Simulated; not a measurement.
# SrSb2O6N, PBE: a self-consistent calculation at fixed positions

Program: an electronic-structure code (development build), plane waves with its own PAW datasets. The cell is a crystal's, with a point defect. It was generated, and needn't be a real material.

## Input

Lengths are in Å, energies in eV and positions fractional. Keys for the starting density, mixing and convergence are left out.

```yaml
crystal:
  lattice:
    - [2.744345, 4.816717, -0.005314]
    - [-2.751691, 4.820958, -0.006225]
    - [0.000927, -0.00678, 5.614044]
  atoms:
    - { symbol: Sr, position: [0.995721, 0.009575, 0.975515] }
    - { symbol: Sb, position: [0.326499, 0.346729, 0.485047] }
    - { symbol: Sb, position: [0.6782, 0.649172, 0.46489] }
    - { symbol: O, position: [0.392825, 0.613812, 0.304087] }
    - { symbol: O, position: [0.004265, 0.379229, 0.298492] }
    - { symbol: O, position: [0.630184, 0.999803, 0.291933] }
    - { symbol: O, position: [0.992696, 0.62425, 0.694608] }
    - { symbol: O, position: [0.624496, 0.368552, 0.691956] }
    - { symbol: O, position: [0.373341, 0.98727, 0.708882] }
    - { symbol: "N", position: [0.063198, 0.795912, 0.521389] }
kpoints:
  mp_grid: { grid: [4, 4, 3], shift: [0.5, 0.0, 0.0] }
magnetization:
  spin_polarized: false
scf:
  occupations: { method: fermi_dirac }
  lower_state_search: "off"
hamiltonian:
  pseudopotentials: { kind: paw }
  xc: pbe
basis:
  ecutwfc: 420
```

## Result

- Free energy: -20295.1898 eV per cell, -2029.5190 eV per atom (its zero depends on the PAW datasets)
- Energy extrapolated to zero smearing: -20295.1058 eV per cell
- Valence electrons: 81
- k-points at the start of the run: 24
- Spin: not polarised

Electrons near each atom are the smooth valence density's integral over a sphere (radii in Å: Sr 1.40, Sb 1.40, O 0.95, N 1.02). The spheres may overlap, only waves up to 11 Å⁻¹ are summed, and the values aren't ionic charges.

| Atom | Electrons |
|---|---|
| Sr 1 | 7.97 |
| Sb 2 | 13.63 |
| Sb 3 | 13.69 |
| O 4 | 5.78 |
| O 5 | 5.78 |
| O 6 | 5.64 |
| O 7 | 5.75 |
| O 8 | 5.64 |
| O 9 | 5.54 |
| N 10 | 4.75 |

Long-wave Fourier components of the smooth valence density, as its integral over the cell times exp(-iG·r), in electrons:

| h k l | d, Å | Re | Im |
|---|---|---|---|
| 0 0 1 | 5.614 | -31.5 | -2.16 |
| 1 1 0 | 4.819 | -5.39 | 2.82 |
| 0 1 0 | 4.777 | -9.77 | 3.52 |
| 1 0 0 | 4.771 | -4.38 | -0.68 |
| 1 1 -1 | 3.661 | 13.7 | -6.37 |
| 1 1 1 | 3.652 | 12.1 | -0.33 |
| 0 1 -1 | 3.641 | 17.8 | -7.05 |
| 1 0 -1 | 3.637 | 10.2 | -1.35 |
| 0 1 1 | 3.636 | 18.2 | -0.14 |
| 1 0 1 | 3.634 | 13.7 | 4.09 |
| 0 0 2 | 2.807 | 2.05 | 5.24 |
| 1 2 0 | 2.775 | 8.11 | 1.69 |
| 2 1 0 | 2.772 | 9.55 | 1.37 |
| 1 -1 0 | 2.748 | 8.61 | -2.89 |

This state isn't known to be the ground state.
